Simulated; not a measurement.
# O4Bi2IEr, PBE +U: a self-consistent calculation at fixed positions

Program: an electronic-structure code (development build), plane waves with its own PAW datasets. The cell is a slab in vacuum. It was generated, and needn't be a real material.

## Input

Lengths are in Å, energies in eV and positions fractional. Keys for the starting density, mixing and convergence are left out.

```yaml
crystal:
  lattice:
    - [9.159445, 0.0, 0.0]
    - [-0.114224, 3.813123, 0.0]
    - [0.0, 0.0, 18.896776]
  atoms:
    - { symbol: O, position: [0.145374, 0.007504, 0.048577] }
    - { symbol: O, position: [0.140962, 0.526463, 0.145243] }
    - { symbol: O, position: [0.875755, 0.014759, 0.050045] }
    - { symbol: O, position: [0.850157, 0.528089, 0.153494] }
    - { symbol: Bi, position: [0.266424, 0.534241, 0.04722] }
    - { symbol: Bi, position: [0.745397, 0.490949, 0.049965] }
    - { symbol: I, position: [0.499616, 0.032373, 0.151442] }
    - { symbol: Er, position: [0.999524, 0.035357, 0.154023], spin: 3.0 }
kpoints:
  mp_grid: { grid: [2, 5, 1], shift: [0.0, 0.5, 0.0] }
magnetization:
  spin_polarized: true
scf:
  occupations: { method: fermi_dirac, width: 0.0527 }
hamiltonian:
  pseudopotentials: { kind: paw }
  xc: pbe
  hubbard:
    sites: [{ species: Er, l: f, u_eff: 5.07 }]
    projectors: all-electron-ortho-atomic
basis:
  ecutwfc: 420
```

## Result

- Free energy: -46663.8713 eV per cell, -5832.9839 eV per atom (its zero depends on the PAW datasets)
- Energy extrapolated to zero smearing: -46663.8713 eV per cell
- Valence electrons: 93
- k-points at the start of the run: 6
- Spin: collinear
- Total spin moment of the cell: about 3.0 μB

Electrons near each atom are the smooth valence density's integral over a sphere (radii in Å: O 0.95, Bi 1.40, I 1.40, Er 1.40). The spheres may overlap, only waves up to 11 Å⁻¹ are summed, and the values aren't ionic charges. The spin moments are the program's own, from other spheres that don't overlap.

| Atom | Electrons | Spin moment, μB |
|---|---|---|
| O 1 | 5.62 | 0.00 |
| O 2 | 5.63 | 0.01 |
| O 3 | 5.61 | 0.00 |
| O 4 | 5.61 | 0.01 |
| Bi 5 | 12.74 | 0.00 |
| Bi 6 | 12.70 | 0.00 |
| I 7 | 15.05 | 0.00 |
| Er 8 | 19.85 | 2.93 |

Eigenvalues of the Hubbard occupation matrices (spin up; spin down):

- Er 8 4f: 1.00 1.00 1.00 1.00 1.00 1.00 1.00; 0.01 0.01 0.04 1.00 1.00 1.00 1.00

Long-wave Fourier components of the smooth valence density, as its integral over the cell times exp(-iG·r), in electrons:

| h k l | d, Å | Re | Im |
|---|---|---|---|
| 0 0 1 | 18.897 | 68.5 | -53.7 |
| 0 0 2 | 9.448 | 16.0 | -68.6 |
| 1 0 0 | 9.155 | 17.8 | -0.24 |
| 1 0 1 | 8.239 | 12.9 | -12.0 |
| 1 0 -1 | 8.239 | 12.0 | 10.8 |
| 1 0 2 | 6.575 | 1.07 | -15.4 |
| 1 0 -2 | 6.575 | 0.63 | 13.0 |
| 0 0 3 | 6.299 | -22.0 | -41.6 |
| 1 0 3 | 5.189 | -7.96 | -8.59 |
| 1 0 -3 | 5.189 | -6.91 | 6.06 |
| 0 0 4 | 4.724 | -21.9 | -4.50 |
| 2 0 0 | 4.578 | 5.36 | 1.78 |
| 2 0 1 | 4.449 | -4.65 | -14.5 |
| 2 0 -1 | 4.449 | -6.08 | 17.4 |

This state isn't known to be the ground state. An open f shell has many self-consistent states, and a run often ends in a higher one.
